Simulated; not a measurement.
# NiLi2OB, a composed functional: a self-consistent calculation at fixed positions

Program: an electronic-structure code (development build), plane waves with its own PAW datasets. The cell is a crystal's, with a point defect. It was generated, and needn't be a real material.

## Input

Lengths are in Å, energies in eV and positions fractional. Keys for the starting density, mixing and convergence are left out.

```yaml
crystal:
  lattice:
    - [0.006702, 2.726418, -0.005299]
    - [3.604061, 0.009027, -0.018734]
    - [1.827969, 1.376327, -4.358873]
  atoms:
    - { symbol: Ni, position: [0.996789, 0.503201, 0.999619], spin: 2.0 }
    - { symbol: Li, position: [0.300537, 0.772455, 0.42817] }
    - { symbol: Li, position: [0.707697, 0.199381, 0.59256] }
    - { symbol: O, position: [0.353907, 0.351792, 0.290304] }
    - { symbol: B, position: [0.667778, 0.635907, 0.719237] }
kpoints:
  mp_grid: { grid: [4, 3, 3], shift: [0, 0, 0] }
magnetization:
  spin_polarized: true
scf:
  occupations: { method: fermi_dirac }
hamiltonian:
  pseudopotentials: { kind: paw }
  xc:
    exchange: pbe
    correlation: pbe
    exx: { coeff: 0.194, omega: 0.143 }
basis:
  ecutwfc: 420
```

## Result

The hybrid ran on the mesh above. Its free energy and density were then corrected to a 7×5×4 mesh, by adding the change that a PBE run showed between the two meshes.

- Free energy: -6968.3002 eV per cell, -1393.6600 eV per atom (its zero depends on the PAW datasets)
- Valence electrons: 33
- k-points at the start of the run: 19
- Spin: collinear
- Total spin moment of the cell: about 0.5 μB

Electrons near each atom are the smooth valence density's integral over a sphere (radii in Å: Ni 1.38, Li 1.40, O 0.95, B 1.15). The spheres may overlap, only waves up to 11 Å⁻¹ are summed, and the values aren't ionic charges. The spin moments are the program's own, from other spheres that don't overlap.

| Atom | Electrons | Spin moment, μB |
|---|---|---|
| Ni 1 | 18.83 | 0.03 |
| Li 2 | 4.44 | 0.02 |
| Li 3 | 4.21 | 0.01 |
| O 4 | 5.80 | 0.05 |
| B 5 | 3.26 | 0.14 |

Long-wave Fourier components of the smooth valence density, as its integral over the cell times exp(-iG·r), in electrons:

| h k l | d, Å | Re | Im |
|---|---|---|---|
| 0 0 1 | 4.347 | 9.76 | -2.66 |
| 0 1 1 | 3.341 | -17.2 | 2.59 |
| 0 1 0 | 3.317 | -17.3 | -2.11 |
| 1 0 1 | 2.604 | 8.57 | 3.01 |
| 1 0 0 | 2.599 | 8.65 | -2.13 |
| 0 1 2 | 2.270 | -9.87 | 1.26 |
| 0 1 -1 | 2.247 | -9.60 | -0.89 |
| 1 1 1 | 2.179 | -10.3 | -0.04 |
| 0 0 2 | 2.173 | 9.31 | 1.48 |
| 1 -1 0 | 2.169 | -10.3 | -0.28 |
| 1 0 2 | 1.990 | 15.5 | 0.98 |
| 1 0 -1 | 1.982 | 15.7 | -0.82 |
| 1 1 2 | 1.956 | -8.41 | -2.69 |
| 1 -1 -1 | 1.943 | -8.65 | 1.92 |

This state isn't known to be the ground state.
